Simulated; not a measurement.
# Ba2Ga2Li2, r2SCAN: a self-consistent calculation at fixed positions

Program: an electronic-structure code (development build), plane waves with its own PAW datasets. The cell is a known structure type with other elements put in, then strained and with its atoms displaced. It was generated, and needn't be a real material.

## Input

Lengths are in Å, energies in eV and positions fractional. Keys for the starting density, mixing and convergence are left out.

```yaml
crystal:
  lattice:
    - [4.593892, 0.042085, 0.011217]
    - [-2.260499, 3.937152, -0.003032]
    - [0.020642, 0.005476, 8.50325]
  atoms:
    - { symbol: Ba, position: [0.114144, 0.104579, 0.016063] }
    - { symbol: Ba, position: [0.046655, 0.98389, 0.510705] }
    - { symbol: Ga, position: [0.58644, 0.382666, 0.255263] }
    - { symbol: Ga, position: [0.308283, 0.680813, 0.793805] }
    - { symbol: Li, position: [0.33851, 0.622632, 0.225833] }
    - { symbol: Li, position: [0.642949, 0.380101, 0.73808] }
kpoints:
  mp_grid: { grid: [5, 5, 2], shift: [0.5, 0.0, 0.0] }
magnetization:
  spin_polarized: false
scf:
  occupations: { method: gaussian, width: 0.0492 }
  lower_state_search: "off"
hamiltonian:
  pseudopotentials: { kind: paw }
  xc: r2scan
basis:
  ecutwfc: 500
```

## Result

- Free energy: -19918.1166 eV per cell, -3319.6861 eV per atom (its zero depends on the PAW datasets)
- Energy extrapolated to zero smearing: -19918.1107 eV per cell
- Valence electrons: 52
- k-points at the start of the run: 26
- Spin: not polarised

Electrons near each atom are the smooth valence density's integral over a sphere (radii in Å: Ba 1.40, Ga 1.40, Li 1.40). The spheres may overlap, only waves up to 11 Å⁻¹ are summed, and the values aren't ionic charges.

| Atom | Electrons |
|---|---|
| Ba 1 | 7.51 |
| Ba 2 | 7.41 |
| Ga 3 | 12.09 |
| Ga 4 | 11.96 |
| Li 5 | 3.27 |
| Li 6 | 2.77 |

Long-wave Fourier components of the smooth valence density, as its integral over the cell times exp(-iG·r), in electrons:

| h k l | d, Å | Re | Im |
|---|---|---|---|
| 0 0 1 | 8.503 | 3.19 | -0.74 |
| 0 0 2 | 4.252 | -13.3 | 3.52 |
| 1 0 0 | 4.005 | -6.30 | -9.49 |
| 0 1 0 | 3.958 | -6.02 | -0.15 |
| 1 -1 0 | 3.942 | 5.06 | -4.73 |
| 1 0 1 | 3.630 | 9.00 | 0.21 |
| 1 0 -1 | 3.616 | -12.3 | -9.64 |
| 0 1 1 | 3.590 | -14.9 | 3.11 |
| 0 1 -1 | 3.586 | 11.0 | -3.41 |
| 1 -1 1 | 3.581 | -14.0 | -5.37 |
| 1 -1 -1 | 3.571 | 10.6 | 13.6 |
| 1 0 2 | 2.922 | 21.2 | -3.00 |
| 1 0 -2 | 2.908 | 14.5 | 2.29 |
| 0 1 2 | 2.899 | 14.0 | -5.11 |

This state isn't known to be the ground state.
